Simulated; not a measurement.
# Mn3Pt, PBE with spin-orbit coupling: a self-consistent calculation at fixed positions

Program: an electronic-structure code (development build), plane waves with its own PAW datasets. The cell is a known structure type with other elements put in, then strained and with its atoms displaced. It was generated, and needn't be a real material.

## Input

Lengths are in Å, energies in eV and positions fractional. Keys for the starting density, mixing and convergence are left out.

```yaml
crystal:
  lattice:
    - [3.974762, 0.109781, 0.083465]
    - [0.109781, 3.914655, 0.165127]
    - [0.083465, 0.165127, 3.977834]
  atoms:
    - { symbol: Mn, position: [0.988089, 0.479946, 0.496816] }
    - { symbol: Mn, position: [0.478571, 0.998141, 0.478256] }
    - { symbol: Mn, position: [0.50037, 0.473454, 0.981425] }
    - { symbol: Pt, position: [0.032284, 0.016324, 0.012159] }
kpoints:
  mp_grid: { grid: [5, 5, 5], shift: [0.5, 0.5, 0.5] }
magnetization:
  noncollinear: true
  spin_orbit: true
scf:
  occupations: { method: fermi_dirac, width: 0.0442 }
hamiltonian:
  pseudopotentials: { kind: paw_fr }
  xc: pbe
basis:
  ecutwfc: 420
```

## Result

- Free energy: -24252.4243 eV per cell, -6063.1061 eV per atom (its zero depends on the PAW datasets)
- Energy extrapolated to zero smearing: -24252.3993 eV per cell
- Valence electrons: 63
- k-points at the start of the run: 63
- Spin: spinor wavefunctions, with every site's spin moment under 0.01 μB

Electrons near each atom are the smooth valence density's integral over a sphere (radii in Å: Mn 1.40, Pt 1.40). The spheres may overlap, only waves up to 11 Å⁻¹ are summed, and the values aren't ionic charges.

| Atom | Electrons |
|---|---|
| Mn 1 | 14.33 |
| Mn 2 | 14.35 |
| Mn 3 | 14.34 |
| Pt 4 | 16.93 |

Long-wave Fourier components of the smooth valence density, as the integral over the cell of the density times exp(-iG·r), in electrons:

| h k l | d, Å | Re | Im |
|---|---|---|---|
| 1 0 0 | 3.968 | 1.12 | -3.38 |
| 0 0 1 | 3.965 | 1.31 | -1.49 |
| 0 1 0 | 3.900 | 1.46 | -4.71 |
| 0 1 1 | 2.902 | 0.56 | -4.74 |
| 1 0 1 | 2.860 | -0.40 | -2.24 |
| 1 1 0 | 2.858 | -0.05 | -4.93 |
| 1 0 -1 | 2.752 | 0.11 | -0.65 |
| 1 -1 0 | 2.711 | -0.05 | -3.32 |
| 0 1 -1 | 2.673 | 0.03 | 1.50 |
| 1 1 1 | 2.422 | 33.5 | 3.74 |
| 1 -1 -1 | 2.270 | 32.5 | -3.26 |
| 1 1 -1 | 2.228 | 31.8 | 0.25 |
| 1 -1 1 | 2.206 | 31.5 | 0.12 |
| 2 0 0 | 1.984 | 27.5 | 0.58 |

A later search on this cell and these settings reached a state 618 meV per atom lower, so the state above isn't the ground state.
